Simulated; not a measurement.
# RuGd, r2SCAN: a self-consistent calculation at fixed positions

Program: an electronic-structure code (development build), plane waves with its own PAW datasets. The cell is a known structure type with other elements put in, then strained and with its atoms displaced. It was generated, and needn't be a real material.

## Input

Lengths are in Å, energies in eV and positions fractional. Keys for the starting density, mixing and convergence are left out.

```yaml
crystal:
  lattice:
    - [3.538146, 0.051351, -0.006916]
    - [0.051351, 3.518321, -0.010581]
    - [-0.006916, -0.010581, 3.433868]
  atoms:
    - { symbol: Ru, position: [0.573585, 0.491975, 0.53128] }
    - { symbol: Gd, position: [0.953637, 0.062607, 0.011495] }
kpoints:
  mp_grid: { grid: [5, 5, 5], shift: [0.5, 0.0, 0.0] }
magnetization:
  spin_polarized: false
scf:
  occupations: { method: gaussian, width: 0.019 }
  lower_state_search: standard
hamiltonian:
  pseudopotentials: { kind: paw }
  xc: r2scan
basis:
  ecutwfc: 500
```

## Result

- Free energy: -15228.4156 eV per cell, -7614.2078 eV per atom (its zero depends on the PAW datasets)
- Energy extrapolated to zero smearing: -15228.4153 eV per cell
- Valence electrons: 34
- k-points at the start of the run: 63
- Spin: not polarised

Electrons near each atom are the smooth valence density's integral over a sphere (radii in Å: Ru 1.40, Gd 1.40). The spheres may overlap, only waves up to 11 Å⁻¹ are summed, and the values aren't ionic charges.

| Atom | Electrons |
|---|---|
| Ru 1 | 15.12 |
| Gd 2 | 16.06 |

Long-wave Fourier components of the smooth valence density, as its integral over the cell times exp(-iG·r), in electrons:

| h k l | d, Å | Re | Im |
|---|---|---|---|
| 1 0 0 | 3.537 | 1.52 | 8.43 |
| 0 1 0 | 3.517 | -0.06 | -5.15 |
| 0 0 1 | 3.434 | 0.99 | 1.29 |
| 1 1 0 | 2.531 | 16.3 | -4.14 |
| 1 0 -1 | 2.469 | 15.7 | 0.99 |
| 0 1 -1 | 2.464 | 15.8 | -0.79 |
| 1 0 1 | 2.459 | 14.6 | -2.93 |
| 1 -1 0 | 2.458 | 13.4 | 1.61 |
| 0 1 1 | 2.450 | 15.4 | -4.98 |
| 1 1 -1 | 2.044 | 0.97 | 1.08 |
| 1 1 1 | 2.031 | 1.80 | 2.21 |
| 1 -1 1 | 2.000 | 1.07 | 7.56 |
| 1 -1 -1 | 1.998 | -0.66 | 6.32 |
| 2 0 0 | 1.768 | 7.14 | -0.73 |

This state isn't known to be the ground state.
